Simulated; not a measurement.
# SrP2Ge2, PBE: a self-consistent calculation at fixed positions

Program: an electronic-structure code (development build), plane waves with its own PAW datasets. The cell is a known structure type with other elements put in, at an estimated volume. It was generated, and needn't be a real material.

## Input

Lengths are in Å, energies in eV and positions fractional. Keys for the starting density, mixing and convergence are left out.

```yaml
crystal:
  lattice:
    - [0.0, 4.01725, 0.0]
    - [4.01725, 0.0, 0.0]
    - [2.008625, 2.008625, -6.611119]
  atoms:
    - { symbol: Sr, position: [0.0, 0.0, 0.0] }
    - { symbol: P, position: [0.3607, 0.3607, 0.2786] }
    - { symbol: P, position: [0.6393, 0.6393, 0.7214] }
    - { symbol: Ge, position: [0.75, 0.25, 0.5] }
    - { symbol: Ge, position: [0.25, 0.75, 0.5] }
kpoints:
  mp_grid: { grid: [5, 5, 3], shift: [0.0, 0.0, 0.5] }
magnetization:
  spin_polarized: false
scf:
  occupations: { method: fermi_dirac, width: 0.0336 }
  lower_state_search: "off"
hamiltonian:
  pseudopotentials: { kind: paw }
  xc: pbe
basis:
  ecutwfc: 420
```

## Result

- Free energy: -13645.2094 eV per cell, -2729.0419 eV per atom (its zero depends on the PAW datasets)
- Energy extrapolated to zero smearing: -13645.2038 eV per cell
- Valence electrons: 48
- k-points at the start of the run: 24
- Spin: not polarised

Electrons near each atom are the smooth valence density's integral over a sphere (radii in Å: Sr 1.40, P 1.39, Ge 1.40). The spheres may overlap, only waves up to 11 Å⁻¹ are summed, and the values aren't ionic charges.

| Atom | Electrons |
|---|---|
| Sr 1 | 8.02 |
| P 2 | 4.61 |
| P 3 | 4.61 |
| Ge 4 | 13.03 |
| Ge 5 | 13.03 |

Long-wave Fourier components of the smooth valence density, as its integral over the cell times exp(-iG·r), in electrons:

| h k l | d, Å | Re | Im |
|---|---|---|---|
| 0 0 1 | 6.611 | -18.8 | 0.00 |
| 0 1 0 | 3.844 | 2.37 | 0.00 |
| 0 1 1 | 3.844 | 2.37 | 0.00 |
| 1 0 0 | 3.844 | 2.37 | 0.00 |
| 1 0 1 | 3.844 | 2.37 | 0.00 |
| 0 0 2 | 3.306 | 21.3 | 0.00 |
| 0 1 2 | 2.969 | 7.59 | 0.00 |
| 0 1 -1 | 2.969 | 7.59 | 0.00 |
| 1 0 2 | 2.969 | 7.59 | 0.00 |
| 1 0 -1 | 2.969 | 7.59 | 0.00 |
| 1 1 1 | 2.841 | -11.3 | 0.00 |
| 1 -1 0 | 2.841 | -11.3 | 0.00 |
| 1 1 0 | 2.610 | 21.2 | 0.00 |
| 1 1 2 | 2.610 | 21.2 | 0.00 |

This state isn't known to be the ground state.
